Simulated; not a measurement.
# S8Nb4Sn4, r2SCAN: a self-consistent calculation at fixed positions

Program: an electronic-structure code (development build), plane waves with its own PAW datasets. The cell is a slab in vacuum. It was generated, and needn't be a real material.

## Input

Lengths are in Å, energies in eV and positions fractional. Keys for the starting density, mixing and convergence are left out.

```yaml
crystal:
  lattice:
    - [3.466186, 0.0, 0.0]
    - [-0.337085, 17.870494, 0.0]
    - [0.0, 0.0, 13.906464]
  atoms:
    - { symbol: S, position: [0.034901, 0.834952, 0.026445] }
    - { symbol: S, position: [0.589812, 0.842251, 0.24218] }
    - { symbol: S, position: [0.041787, 0.338997, 0.038302] }
    - { symbol: S, position: [0.61731, 0.353113, 0.23542] }
    - { symbol: S, position: [0.070228, 0.659906, 0.025483] }
    - { symbol: S, position: [0.599977, 0.66348, 0.235922] }
    - { symbol: S, position: [0.083674, 0.164419, 0.040392] }
    - { symbol: S, position: [0.589892, 0.158851, 0.230855] }
    - { symbol: Nb, position: [0.110028, 0.75223, 0.165219] }
    - { symbol: Nb, position: [0.601232, 0.756958, 0.377731] }
    - { symbol: Nb, position: [0.575648, 0.244016, 0.097645] }
    - { symbol: Nb, position: [0.089622, 0.257235, 0.306115] }
    - { symbol: Sn, position: [0.054589, 0.997256, 0.040624] }
    - { symbol: Sn, position: [0.577504, 0.006143, 0.242405] }
    - { symbol: Sn, position: [0.090221, 0.493844, 0.040117] }
    - { symbol: Sn, position: [0.578223, 0.504022, 0.237529] }
kpoints:
  mp_grid: { grid: [5, 1, 1], shift: [0.5, 0.5, 0.0] }
magnetization:
  spin_polarized: false
scf:
  occupations: { method: fermi_dirac }
  lower_state_search: "off"
hamiltonian:
  pseudopotentials: { kind: paw }
  xc: r2scan
basis:
  ecutwfc: 500
```

## Result

- Free energy: -49656.6472 eV per cell, -3103.5404 eV per atom (its zero depends on the PAW datasets)
- Energy extrapolated to zero smearing: -49656.4431 eV per cell
- Valence electrons: 156
- k-points at the start of the run: 3
- Spin: not polarised

Electrons near each atom are the smooth valence density's integral over a sphere (radii in Å: S 1.32, Nb 1.40, Sn 1.40). The spheres may overlap, only waves up to 11 Å⁻¹ are summed, and the values aren't ionic charges.

| Atom | Electrons |
|---|---|
| S 1 | 5.13 |
| S 2 | 5.40 |
| S 3 | 5.33 |
| S 4 | 5.31 |
| S 5 | 5.06 |
| S 6 | 5.38 |
| S 7 | 5.46 |
| S 8 | 5.41 |
| Nb 9 | 11.19 |
| Nb 10 | 11.04 |
| Nb 11 | 11.35 |
| Nb 12 | 11.02 |
| Sn 13 | 11.98 |
| Sn 14 | 12.03 |
| Sn 15 | 11.99 |
| Sn 16 | 12.05 |

Long-wave Fourier components of the smooth valence density, as its integral over the cell times exp(-iG·r), in electrons:

| h k l | d, Å | Re | Im |
|---|---|---|---|
| 0 1 0 | 17.870 | 0.16 | -0.14 |
| 0 0 1 | 13.906 | 56.2 | -99.9 |
| 0 1 1 | 10.975 | -0.65 | -8.88 |
| 0 1 -1 | 10.975 | -0.28 | -8.56 |
| 0 2 0 | 8.935 | -14.1 | 1.77 |
| 0 2 1 | 7.517 | 13.0 | 13.1 |
| 0 2 -1 | 7.517 | 11.8 | -14.4 |
| 0 0 2 | 6.953 | -14.4 | -28.7 |
| 0 1 2 | 6.480 | -6.57 | 0.25 |
| 0 1 -2 | 6.480 | 7.02 | -0.50 |
| 0 3 0 | 5.957 | -1.76 | -2.65 |
| 0 2 2 | 5.487 | 3.70 | -6.73 |
| 0 2 -2 | 5.487 | 7.93 | 8.74 |
| 0 3 1 | 5.476 | -3.46 | 7.09 |

This state isn't known to be the ground state.
